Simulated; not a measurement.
# Si2S2Hf2, r2SCAN: a self-consistent calculation at fixed positions

Program: an electronic-structure code (development build), plane waves with its own PAW datasets. The cell is a known structure type with other elements put in, then strained and with its atoms displaced. It was generated, and needn't be a real material. It carries a charge of +1 e.

## Input

Lengths are in Å, energies in eV and positions fractional. Keys for the starting density, mixing and convergence are left out.

```yaml
crystal:
  lattice:
    - [3.641482, -0.009827, 0.038114]
    - [-0.009827, 3.54288, -0.107354]
    - [0.087924, -0.247648, 8.279055]
  atoms:
    - { symbol: Si, position: [0.008666, 0.017192, 0.997161] }
    - { symbol: Si, position: [0.482097, 0.496783, 0.001406] }
    - { symbol: S, position: [0.550774, 0.976405, 0.625131] }
    - { symbol: S, position: [0.979141, 0.503052, 0.383247] }
    - { symbol: Hf, position: [0.494535, 0.974155, 0.252021] }
    - { symbol: Hf, position: [0.975769, 0.499872, 0.743564] }
kpoints:
  mp_grid: { grid: [5, 5, 2], shift: [0.5, 0.0, 0.0] }
magnetization:
  spin_polarized: false
scf:
  occupations: { method: fermi_dirac, width: 0.0144 }
  lower_state_search: "off"
hamiltonian:
  pseudopotentials: { kind: paw }
  xc: r2scan
total_charge: 1
basis:
  ecutwfc: 500
```

## Result

- Free energy: -34576.1116 eV per cell, -5762.6853 eV per atom (its zero depends on the PAW datasets)
- Energy extrapolated to zero smearing: -34576.1111 eV per cell
- Valence electrons: 71
- k-points at the start of the run: 26
- Spin: not polarised

Electrons near each atom are the smooth valence density's integral over a sphere (radii in Å: Si 1.40, S 1.32, Hf 1.40). The spheres may overlap, only waves up to 11 Å⁻¹ are summed, and the values aren't ionic charges.

| Atom | Electrons |
|---|---|
| Si 1 | 3.52 |
| Si 2 | 3.55 |
| S 3 | 5.35 |
| S 4 | 5.29 |
| Hf 5 | 23.76 |
| Hf 6 | 23.82 |

Long-wave Fourier components of the smooth valence density, as the integral over the cell of the density times exp(-iG·r), in electrons:

| h k l | d, Å | Re | Im |
|---|---|---|---|
| 0 0 1 | 8.266 | -2.32 | 0.22 |
| 0 0 2 | 4.133 | -36.5 | -1.12 |
| 1 0 0 | 3.641 | -0.06 | 3.56 |
| 0 1 0 | 3.538 | -0.31 | 3.45 |
| 1 0 1 | 3.358 | -4.63 | 31.3 |
| 0 1 -1 | 3.326 | -2.08 | 31.8 |
| 1 0 -1 | 3.307 | 3.17 | -33.8 |
| 0 1 1 | 3.184 | 3.28 | -32.1 |
| 0 1 -2 | 2.771 | -0.33 | 0.08 |
| 1 0 2 | 2.761 | 1.11 | 0.79 |
| 0 0 3 | 2.756 | 6.79 | -0.12 |
| 1 0 -2 | 2.704 | -0.19 | -4.72 |
| 0 1 2 | 2.611 | 0.18 | -4.93 |
| 1 -1 0 | 2.543 | -32.7 | 0.30 |

This state isn't known to be the ground state.
